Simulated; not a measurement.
# LaSb, PBE: a self-consistent calculation at fixed positions

Program: an electronic-structure code (development build), plane waves with its own PAW datasets. The cell matches entry 1537613 of the Crystallography Open Database, at 1.013 times its volume per atom.

## Input

Lengths are in Å, energies in eV and positions fractional. Keys for the starting density, mixing and convergence are left out.

```yaml
crystal:
  lattice:
    - [0.0, 3.259245, 3.259245]
    - [3.259245, 0.0, 3.259245]
    - [3.259245, 3.259245, 0.0]
  atoms:
    - { symbol: La, position: [0.0, 0.0, 0.0] }
    - { symbol: Sb, position: [0.5, 0.5, 0.5] }
kpoints:
  mp_grid: { grid: [5, 5, 5], shift: [0.0, 0.0, 0.0] }
magnetization:
  spin_polarized: false
scf:
  occupations: { method: fermi_dirac }
  lower_state_search: "off"
hamiltonian:
  pseudopotentials: { kind: paw }
  xc: pbe
basis:
  ecutwfc: 420
```

## Result

- Free energy: -12737.1267 eV per cell, -6368.5634 eV per atom (its zero depends on the PAW datasets)
- Energy extrapolated to zero smearing: -12737.1181 eV per cell
- Valence electrons: 26
- k-points at the start of the run: 10
- Spin: not polarised

Electrons near each atom are the smooth valence density's integral over a sphere (radii in Å: La 1.40, Sb 1.40). The spheres may overlap, only waves up to 11 Å⁻¹ are summed, and the values aren't ionic charges.

| Atom | Electrons |
|---|---|
| La 1 | 8.17 |
| Sb 2 | 13.25 |

Long-wave Fourier components of the smooth valence density, as its integral over the cell times exp(-iG·r), in electrons:

| h k l | d, Å | Re | Im |
|---|---|---|---|
| 0 1 0 | 3.764 | -5.07 | 0.00 |
| 1 0 0 | 3.764 | -5.07 | 0.00 |
| 0 0 1 | 3.764 | -5.07 | 0.00 |
| 1 1 1 | 3.764 | -5.07 | 0.00 |
| 1 1 0 | 3.259 | 14.0 | 0.00 |
| 0 1 1 | 3.259 | 14.0 | 0.00 |
| 1 0 1 | 3.259 | 14.0 | 0.00 |
| 1 -1 0 | 2.305 | 9.12 | 0.00 |
| 0 1 -1 | 2.305 | 9.12 | 0.00 |
| 1 0 -1 | 2.305 | 9.12 | 0.00 |
| 1 2 1 | 2.305 | 9.12 | 0.00 |
| 2 1 1 | 2.305 | 9.12 | 0.00 |
| 1 1 2 | 2.305 | 9.12 | 0.00 |
| 0 2 1 | 1.965 | -4.28 | 0.00 |

This state isn't known to be the ground state.
